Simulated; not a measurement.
# LaAg, r2SCAN with spin-orbit coupling: a self-consistent calculation at fixed positions

Program: an electronic-structure code (development build), plane waves with its own PAW datasets. The cell is a known structure type with other elements put in, at an estimated volume. It was generated, and needn't be a real material.

## Input

Lengths are in Å, energies in eV and positions fractional. Keys for the starting density, mixing and convergence are left out.

```yaml
crystal:
  lattice:
    - [3.749117, 0.0, 0.0]
    - [0.0, 3.749117, 0.0]
    - [0.0, 0.0, 3.749117]
  atoms:
    - { symbol: La, position: [0.5, 0.5, 0.5] }
    - { symbol: Ag, position: [0.0, 0.0, 0.0] }
kpoints:
  mp_grid: { grid: [5, 5, 5], shift: [0.5, 0.5, 0.5] }
magnetization:
  noncollinear: true
  spin_orbit: true
scf:
  occupations: { method: fermi_dirac }
hamiltonian:
  pseudopotentials: { kind: paw_fr }
  xc: r2scan
basis:
  ecutwfc: 500
```

## Result

- Free energy: -13847.4481 eV per cell, -6923.7240 eV per atom (its zero depends on the PAW datasets)
- Energy extrapolated to zero smearing: -13847.4179 eV per cell
- Valence electrons: 30
- k-points at the start of the run: 10
- Spin: spinor wavefunctions, with every site's spin moment under 0.01 μB

Electrons near each atom are the smooth valence density's integral over a sphere (radii in Å: La 1.40, Ag 1.40). The spheres may overlap, only waves up to 11 Å⁻¹ are summed, and the values aren't ionic charges.

| Atom | Electrons |
|---|---|
| La 1 | 8.19 |
| Ag 2 | 18.16 |

Long-wave Fourier components of the smooth valence density, as its integral over the cell times exp(-iG·r), in electrons:

| h k l | d, Å | Re | Im |
|---|---|---|---|
| 0 0 1 | 3.749 | 9.09 | 0.00 |
| 0 1 0 | 3.749 | 9.09 | 0.00 |
| 1 0 0 | 3.749 | 9.09 | 0.00 |
| 0 1 1 | 2.651 | 14.5 | 0.00 |
| 0 1 -1 | 2.651 | 14.5 | 0.00 |
| 1 0 1 | 2.651 | 14.5 | 0.00 |
| 1 0 -1 | 2.651 | 14.5 | 0.00 |
| 1 1 0 | 2.651 | 14.5 | 0.00 |
| 1 -1 0 | 2.651 | 14.5 | 0.00 |
| 1 1 1 | 2.165 | 7.19 | 0.00 |
| 1 1 -1 | 2.165 | 7.19 | 0.00 |
| 1 -1 1 | 2.165 | 7.19 | 0.00 |
| 1 -1 -1 | 2.165 | 7.19 | 0.00 |
| 0 0 2 | 1.875 | 8.58 | 0.00 |

This state isn't known to be the ground state.
